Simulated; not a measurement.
# Zn4Zr4, PBE: a self-consistent calculation at fixed positions

Program: an electronic-structure code (development build), plane waves with its own PAW datasets. The cell is disordered. It was generated, and needn't be a real material.

## Input

Lengths are in Å, energies in eV and positions fractional. Keys for the starting density, mixing and convergence are left out.

```yaml
crystal:
  lattice:
    - [5.777056, -0.589193, 0.081916]
    - [-0.836148, 4.885534, -0.252409]
    - [-0.715268, -0.562485, 5.719524]
  atoms:
    - { symbol: Zn, position: [0.096489, 0.355865, 0.955529] }
    - { symbol: Zn, position: [0.47128, 0.734353, 0.294908] }
    - { symbol: Zn, position: [0.552442, 0.455781, 0.747252] }
    - { symbol: Zn, position: [0.64429, 0.146002, 0.018419] }
    - { symbol: Zr, position: [0.311444, 0.188982, 0.321327] }
    - { symbol: Zr, position: [0.830336, 0.171231, 0.533689] }
    - { symbol: Zr, position: [0.906565, 0.654686, 0.261018] }
    - { symbol: Zr, position: [0.213968, 0.90269, 0.74536] }
kpoints:
  mp_grid: { grid: [3, 4, 3], shift: [0.0, 0.0, 0.5] }
magnetization:
  spin_polarized: false
scf:
  occupations: { method: gaussian, width: 0.0554 }
  lower_state_search: "off"
hamiltonian:
  pseudopotentials: { kind: paw }
  xc: pbe
basis:
  ecutwfc: 420
```

## Result

- Free energy: -30009.7435 eV per cell, -3751.2179 eV per atom (its zero depends on the PAW datasets)
- Energy extrapolated to zero smearing: -30009.7376 eV per cell
- Valence electrons: 96
- k-points at the start of the run: 19
- Spin: not polarised

Electrons near each atom are the smooth valence density's integral over a sphere (radii in Å: Zn 1.40, Zr 1.40). The spheres may overlap, only waves up to 11 Å⁻¹ are summed, and the values aren't ionic charges.

| Atom | Electrons |
|---|---|
| Zn 1 | 11.50 |
| Zn 2 | 11.49 |
| Zn 3 | 11.27 |
| Zn 4 | 11.47 |
| Zr 5 | 10.19 |
| Zr 6 | 10.16 |
| Zr 7 | 10.14 |
| Zr 8 | 10.01 |

Long-wave Fourier components of the smooth valence density, as its integral over the cell times exp(-iG·r), in electrons:

| h k l | d, Å | Re | Im |
|---|---|---|---|
| 0 0 1 | 5.690 | 3.14 | -4.55 |
| 1 0 0 | 5.541 | -7.27 | -0.66 |
| 0 1 0 | 4.721 | -1.22 | -12.4 |
| 1 0 -1 | 4.277 | -0.16 | -2.64 |
| 1 -1 0 | 4.237 | -4.88 | -0.63 |
| 0 1 -1 | 3.954 | -14.2 | -6.52 |
| 1 0 1 | 3.720 | 3.00 | 0.77 |
| 1 -1 1 | 3.458 | -2.56 | 4.71 |
| 0 1 1 | 3.380 | 5.91 | -10.6 |
| 1 -1 -1 | 3.341 | -13.2 | 1.80 |
| 1 1 0 | 3.175 | 3.73 | -4.87 |
| 1 1 -1 | 3.022 | -9.95 | -12.1 |
| 0 0 2 | 2.845 | -9.53 | 9.06 |
| 2 0 0 | 2.770 | 5.46 | -6.68 |

This state isn't known to be the ground state.
